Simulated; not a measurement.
# In2Sb2O8, PBE: a self-consistent calculation at fixed positions

Program: an electronic-structure code (development build), plane waves with its own PAW datasets. The cell is a slab in vacuum. It was generated, and needn't be a real material.

## Input

Lengths are in Å, energies in eV and positions fractional. Keys for the starting density, mixing and convergence are left out.

```yaml
crystal:
  lattice:
    - [5.796223, 0.0, 0.0]
    - [2.907543, 6.838965, 0.0]
    - [0.0, 0.0, 14.211086]
  atoms:
    - { symbol: In, position: [0.072474, 0.365855, 0.136869] }
    - { symbol: In, position: [0.776415, 0.958041, 0.227324] }
    - { symbol: Sb, position: [0.356843, 0.787837, 0.044273] }
    - { symbol: Sb, position: [0.482816, 0.537787, 0.316801] }
    - { symbol: O, position: [0.230415, 0.3127, 0.248559] }
    - { symbol: O, position: [0.101184, 0.769244, 0.207122] }
    - { symbol: O, position: [0.043201, 0.156456, 0.082429] }
    - { symbol: O, position: [0.606407, 0.857875, 0.306188] }
    - { symbol: O, position: [0.62019, 0.015428, 0.114501] }
    - { symbol: O, position: [0.747563, 0.559416, 0.151376] }
    - { symbol: O, position: [0.810453, 0.164625, 0.27635] }
    - { symbol: O, position: [0.24153, 0.470699, 0.055245] }
kpoints:
  mp_grid: { grid: [4, 3, 1], shift: [0.5, 0.0, 0.0] }
magnetization:
  spin_polarized: false
scf:
  occupations: { method: fermi_dirac }
  lower_state_search: "off"
hamiltonian:
  pseudopotentials: { kind: paw }
  xc: pbe
basis:
  ecutwfc: 420
```

## Result

- Free energy: -28677.2113 eV per cell, -2389.7676 eV per atom (its zero depends on the PAW datasets)
- Energy extrapolated to zero smearing: -28676.9188 eV per cell
- Valence electrons: 104
- k-points at the start of the run: 6
- Spin: not polarised

Electrons near each atom are the smooth valence density's integral over a sphere (radii in Å: In 1.40, Sb 1.40, O 0.95). The spheres may overlap, only waves up to 11 Å⁻¹ are summed, and the values aren't ionic charges.

| Atom | Electrons |
|---|---|
| In 1 | 12.99 |
| In 2 | 13.16 |
| Sb 3 | 12.43 |
| Sb 4 | 12.44 |
| O 5 | 5.52 |
| O 6 | 5.51 |
| O 7 | 5.53 |
| O 8 | 5.51 |
| O 9 | 5.50 |
| O 10 | 5.50 |
| O 11 | 5.56 |
| O 12 | 5.48 |

Long-wave Fourier components of the smooth valence density, as the integral over the cell of the density times exp(-iG·r), in electrons:

| h k l | d, Å | Re | Im |
|---|---|---|---|
| 0 0 1 | 14.211 | 35.3 | -76.1 |
| 0 0 2 | 7.106 | -24.6 | -29.0 |
| 0 1 0 | 6.839 | -3.07 | 5.52 |
| 0 1 1 | 6.162 | 2.37 | 3.45 |
| 0 1 -1 | 6.162 | 0.67 | 0.39 |
| 1 1 0 | 5.340 | 1.78 | -0.24 |
| 1 0 0 | 5.334 | -3.88 | -2.84 |
| 1 1 1 | 4.998 | 0.25 | -6.69 |
| 1 1 -1 | 4.998 | -11.5 | -7.66 |
| 1 0 1 | 4.994 | 14.9 | -11.9 |
| 1 0 -1 | 4.994 | 1.24 | -14.2 |
| 0 1 2 | 4.927 | -6.77 | 1.26 |
| 0 1 -2 | 4.927 | 2.01 | 6.77 |
| 0 0 3 | 4.737 | 4.10 | -0.83 |

This state isn't known to be the ground state.
